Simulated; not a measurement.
# CdAlF5, r2SCAN: a self-consistent calculation at fixed positions

Program: an electronic-structure code (development build), plane waves with its own PAW datasets. The cell is a known structure type with other elements put in, then strained and with its atoms displaced. It was generated, and needn't be a real material.

## Input

Lengths are in Å, energies in eV and positions fractional. Keys for the starting density, mixing and convergence are left out.

```yaml
crystal:
  lattice:
    - [0.009968, -0.048111, 3.842344]
    - [4.015205, -3.40996, 1.973525]
    - [3.993058, 3.395373, -1.952709]
  atoms:
    - { symbol: Cd, position: [0.98979, 0.023673, 0.988606] }
    - { symbol: Al, position: [0.974725, 0.510159, 0.496296] }
    - { symbol: F, position: [0.015289, 0.741301, 0.734523] }
    - { symbol: F, position: [0.009754, 0.272067, 0.252273] }
    - { symbol: F, position: [0.508658, 0.49412, 0.503688] }
    - { symbol: F, position: [0.71881, 0.781003, 0.201291] }
    - { symbol: F, position: [0.329351, 0.20442, 0.821545] }
kpoints:
  mp_grid: { grid: [5, 4, 4], shift: [0.5, 0.5, 0.5] }
magnetization:
  spin_polarized: false
scf:
  occupations: { method: gaussian, width: 0.0105 }
  lower_state_search: "off"
hamiltonian:
  pseudopotentials: { kind: paw }
  xc: r2scan
basis:
  ecutwfc: 500
```

## Result

- Free energy: -12864.4978 eV per cell, -1837.7854 eV per atom (its zero depends on the PAW datasets)
- Energy extrapolated to zero smearing: -12864.4978 eV per cell
- Valence electrons: 58
- k-points at the start of the run: 40
- Spin: not polarised

Electrons near each atom are the smooth valence density's integral over a sphere (radii in Å: Cd 1.40, Al 1.40, F 0.96). The spheres may overlap, only waves up to 11 Å⁻¹ are summed, and the values aren't ionic charges.

| Atom | Electrons |
|---|---|
| Cd 1 | 18.59 |
| Al 2 | 2.92 |
| F 3 | 6.76 |
| F 4 | 6.77 |
| F 5 | 6.78 |
| F 6 | 6.74 |
| F 7 | 6.73 |

Long-wave Fourier components of the smooth valence density, as its integral over the cell times exp(-iG·r), in electrons:

| h k l | d, Å | Re | Im |
|---|---|---|---|
| 0 1 0 | 5.173 | 10.7 | -2.44 |
| 0 0 1 | 5.155 | 13.1 | 0.93 |
| 0 1 1 | 4.004 | 22.4 | -1.46 |
| 1 1 0 | 3.470 | 7.23 | -0.04 |
| 1 0 -1 | 3.457 | 7.25 | 0.66 |
| 0 1 -1 | 3.378 | 22.5 | -4.96 |
| 1 1 -1 | 3.376 | 17.2 | -4.02 |
| 1 0 0 | 3.304 | 16.5 | 1.02 |
| 1 2 0 | 2.589 | -4.28 | -1.22 |
| 0 2 0 | 2.586 | -2.03 | -3.23 |
| 0 0 2 | 2.577 | -0.14 | 1.74 |
| 1 0 -2 | 2.573 | -6.68 | 0.73 |
| 1 1 1 | 2.552 | -7.33 | 1.69 |
| 1 -1 -1 | 2.545 | -4.88 | 3.12 |

This state isn't known to be the ground state.
